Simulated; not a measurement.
# GeCaP2O8, r2SCAN: a self-consistent calculation at fixed positions

Program: an electronic-structure code (development build), plane waves with its own PAW datasets. The cell is a known structure type with other elements put in, at an estimated volume. It was generated, and needn't be a real material.

## Input

Lengths are in Å, energies in eV and positions fractional. Keys for the starting density, mixing and convergence are left out.

```yaml
crystal:
  lattice:
    - [3.912868, 2.522096, 0.0]
    - [3.912868, -2.522096, 0.0]
    - [0.518471, 0.0, -7.297291]
  atoms:
    - { symbol: Ge, position: [0.0, 0.0, 0.0] }
    - { symbol: Ca, position: [0.0, 0.0, 0.5] }
    - { symbol: P, position: [0.3665, 0.3665, 0.794] }
    - { symbol: P, position: [0.6335, 0.6335, 0.206] }
    - { symbol: O, position: [0.232, 0.232, 0.9533] }
    - { symbol: O, position: [0.768, 0.768, 0.0467] }
    - { symbol: O, position: [0.3095, 0.3095, 0.6023] }
    - { symbol: O, position: [0.6905, 0.6905, 0.3977] }
    - { symbol: O, position: [0.7283, 0.2341, 0.8132] }
    - { symbol: O, position: [0.7659, 0.2717, 0.1868] }
    - { symbol: O, position: [0.2717, 0.7659, 0.1868] }
    - { symbol: O, position: [0.2341, 0.7283, 0.8132] }
kpoints:
  mp_grid: { grid: [4, 4, 3], shift: [0.0, 0.0, 0.0] }
magnetization:
  spin_polarized: false
scf:
  occupations: { method: fermi_dirac }
  lower_state_search: "off"
hamiltonian:
  pseudopotentials: { kind: paw }
  xc: r2scan
basis:
  ecutwfc: 500
```

## Result

- Free energy: -12200.7471 eV per cell, -1016.7289 eV per atom (its zero depends on the PAW datasets)
- Energy extrapolated to zero smearing: -12200.7471 eV per cell
- Valence electrons: 82
- k-points at the start of the run: 17
- Spin: not polarised

Electrons near each atom are the smooth valence density's integral over a sphere (radii in Å: Ge 1.40, Ca 1.40, P 1.39, O 0.95). The spheres may overlap, only waves up to 11 Å⁻¹ are summed, and the values aren't ionic charges.

| Atom | Electrons |
|---|---|
| Ge 1 | 14.64 |
| Ca 2 | 8.21 |
| P 3 | 10.01 |
| P 4 | 10.01 |
| O 5 | 6.04 |
| O 6 | 6.04 |
| O 7 | 5.93 |
| O 8 | 5.93 |
| O 9 | 5.99 |
| O 10 | 5.99 |
| O 11 | 5.99 |
| O 12 | 5.99 |

Long-wave Fourier components of the smooth valence density, as the integral over the cell of the density times exp(-iG·r), in electrons:

| h k l | d, Å | Re | Im |
|---|---|---|---|
| 0 0 1 | 7.297 | 16.9 | 0.00 |
| 0 1 0 | 4.237 | 11.4 | 0.00 |
| 1 0 0 | 4.237 | 11.4 | 0.00 |
| 1 1 0 | 3.903 | 19.0 | 0.00 |
| 0 1 1 | 3.727 | 18.9 | 0.00 |
| 1 0 1 | 3.727 | 18.9 | 0.00 |
| 0 0 2 | 3.649 | 10.2 | 0.00 |
| 0 1 -1 | 3.604 | -4.44 | 0.00 |
| 1 0 -1 | 3.604 | -4.44 | 0.00 |
| 1 1 1 | 3.548 | -3.69 | 0.00 |
| 1 1 -1 | 3.345 | 18.6 | 0.00 |
| 0 1 2 | 2.819 | 13.9 | 0.00 |
| 1 0 2 | 2.819 | 13.9 | 0.00 |
| 1 1 2 | 2.765 | -3.49 | 0.00 |

This state isn't known to be the ground state.
